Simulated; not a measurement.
# Li3SmBi2, PBE: a self-consistent calculation at fixed positions

Program: an electronic-structure code (development build), plane waves with its own PAW datasets. The cell is disordered. It was generated, and needn't be a real material.

## Input

Lengths are in Å, energies in eV and positions fractional. Keys for the starting density, mixing and convergence are left out.

```yaml
crystal:
  lattice:
    - [4.73573, 0.694765, -0.006903]
    - [0.171226, 5.475944, -0.025921]
    - [-0.30186, -0.67464, 5.518625]
  atoms:
    - { symbol: Li, position: [0.065414, 0.878829, 0.864681] }
    - { symbol: Li, position: [0.744991, 0.61189, 0.145814] }
    - { symbol: Li, position: [0.254617, 0.664278, 0.355216] }
    - { symbol: Sm, position: [0.479635, 0.207474, 0.814657] }
    - { symbol: Bi, position: [0.171119, 0.159905, 0.284252] }
    - { symbol: Bi, position: [0.864171, 0.509457, 0.615569] }
kpoints:
  mp_grid: { grid: [4, 4, 3], shift: [0.0, 0.0, 0.5] }
magnetization:
  spin_polarized: false
scf:
  occupations: { method: fermi_dirac }
  lower_state_search: "off"
hamiltonian:
  pseudopotentials: { kind: paw }
  xc: pbe
basis:
  ecutwfc: 420
```

## Result

- Free energy: -33648.0716 eV per cell, -5608.0119 eV per atom (its zero depends on the PAW datasets)
- Energy extrapolated to zero smearing: -33647.6250 eV per cell
- Valence electrons: 55
- k-points at the start of the run: 26
- Spin: not polarised

Electrons near each atom are the smooth valence density's integral over a sphere (radii in Å: Li 1.40, Sm 1.40, Bi 1.40). The spheres may overlap, only waves up to 11 Å⁻¹ are summed, and the values aren't ionic charges.

| Atom | Electrons |
|---|---|
| Li 1 | 2.80 |
| Li 2 | 2.64 |
| Li 3 | 2.75 |
| Sm 4 | 13.75 |
| Bi 5 | 13.04 |
| Bi 6 | 13.10 |

Long-wave Fourier components of the smooth valence density, as its integral over the cell times exp(-iG·r), in electrons:

| h k l | d, Å | Re | Im |
|---|---|---|---|
| 0 0 1 | 5.515 | -5.00 | 5.96 |
| 0 1 0 | 5.356 | -3.58 | -16.3 |
| 1 0 0 | 4.705 | 2.89 | -3.93 |
| 0 1 -1 | 4.088 | 6.20 | 4.29 |
| 1 1 0 | 3.874 | -13.5 | -5.89 |
| 1 0 -1 | 3.674 | 2.80 | 5.87 |
| 0 1 1 | 3.636 | 9.93 | -7.77 |
| 1 0 1 | 3.492 | -18.9 | -9.89 |
| 1 1 -1 | 3.378 | 16.0 | 11.1 |
| 1 -1 0 | 3.272 | 2.48 | -19.0 |
| 1 1 1 | 2.996 | -8.15 | 5.69 |
| 1 -1 1 | 2.859 | 15.4 | -11.7 |
| 1 -1 -1 | 2.771 | -8.20 | 9.19 |
| 0 0 2 | 2.758 | -12.2 | 3.47 |

This state isn't known to be the ground state.
